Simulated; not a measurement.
# GeLiC, PBE: a self-consistent calculation at fixed positions

Program: an electronic-structure code (development build), plane waves with its own PAW datasets. The cell is a known structure type with other elements put in, then strained and with its atoms displaced. It was generated, and needn't be a real material.

## Input

Lengths are in Å, energies in eV and positions fractional. Keys for the starting density, mixing and convergence are left out.

```yaml
crystal:
  lattice:
    - [-0.043761, 2.810361, 2.700612]
    - [2.684862, 0.0852, 2.571651]
    - [2.754437, 2.750974, 0.015626]
  atoms:
    - { symbol: Ge, position: [0.503841, 0.442175, 0.525937] }
    - { symbol: Li, position: [0.783479, 0.805565, 0.737837] }
    - { symbol: C, position: [0.259394, 0.255237, 0.278565] }
kpoints:
  mp_grid: { grid: [6, 6, 6], shift: [0.5, 0.0, 0.5] }
magnetization:
  spin_polarized: false
scf:
  occupations: { method: fermi_dirac }
  lower_state_search: "off"
hamiltonian:
  pseudopotentials: { kind: paw }
  xc: pbe
basis:
  ecutwfc: 420
```

## Result

- Free energy: -4746.6228 eV per cell, -1582.2076 eV per atom (its zero depends on the PAW datasets)
- Energy extrapolated to zero smearing: -4746.6049 eV per cell
- Valence electrons: 21
- k-points at the start of the run: 108
- Spin: not polarised

Electrons near each atom are the smooth valence density's integral over a sphere (radii in Å: Ge 1.40, Li 1.40, C 1.06). The spheres may overlap, only waves up to 11 Å⁻¹ are summed, and the values aren't ionic charges.

| Atom | Electrons |
|---|---|
| Ge 1 | 13.06 |
| Li 2 | 3.44 |
| C 3 | 3.40 |

Long-wave Fourier components of the smooth valence density, as its integral over the cell times exp(-iG·r), in electrons:

| h k l | d, Å | Re | Im |
|---|---|---|---|
| 1 0 0 | 3.210 | -9.73 | -0.38 |
| 1 1 1 | 3.139 | -9.97 | -1.06 |
| 0 0 1 | 3.114 | -10.3 | 1.11 |
| 0 1 0 | 3.008 | -8.41 | -4.09 |
| 0 1 1 | 2.740 | 5.24 | 2.78 |
| 1 0 1 | 2.735 | 5.23 | -1.03 |
| 1 1 0 | 2.624 | 5.04 | 4.10 |
| 2 1 1 | 1.947 | 9.17 | -0.21 |
| 1 1 2 | 1.946 | 9.44 | -0.95 |
| 1 0 -1 | 1.937 | 9.42 | 0.68 |
| 1 -1 0 | 1.925 | 8.89 | -2.50 |
| 1 2 1 | 1.856 | 7.60 | 2.21 |
| 0 1 -1 | 1.844 | 7.97 | 2.97 |
| 2 0 1 | 1.670 | -6.34 | 0.66 |

This state isn't known to be the ground state.
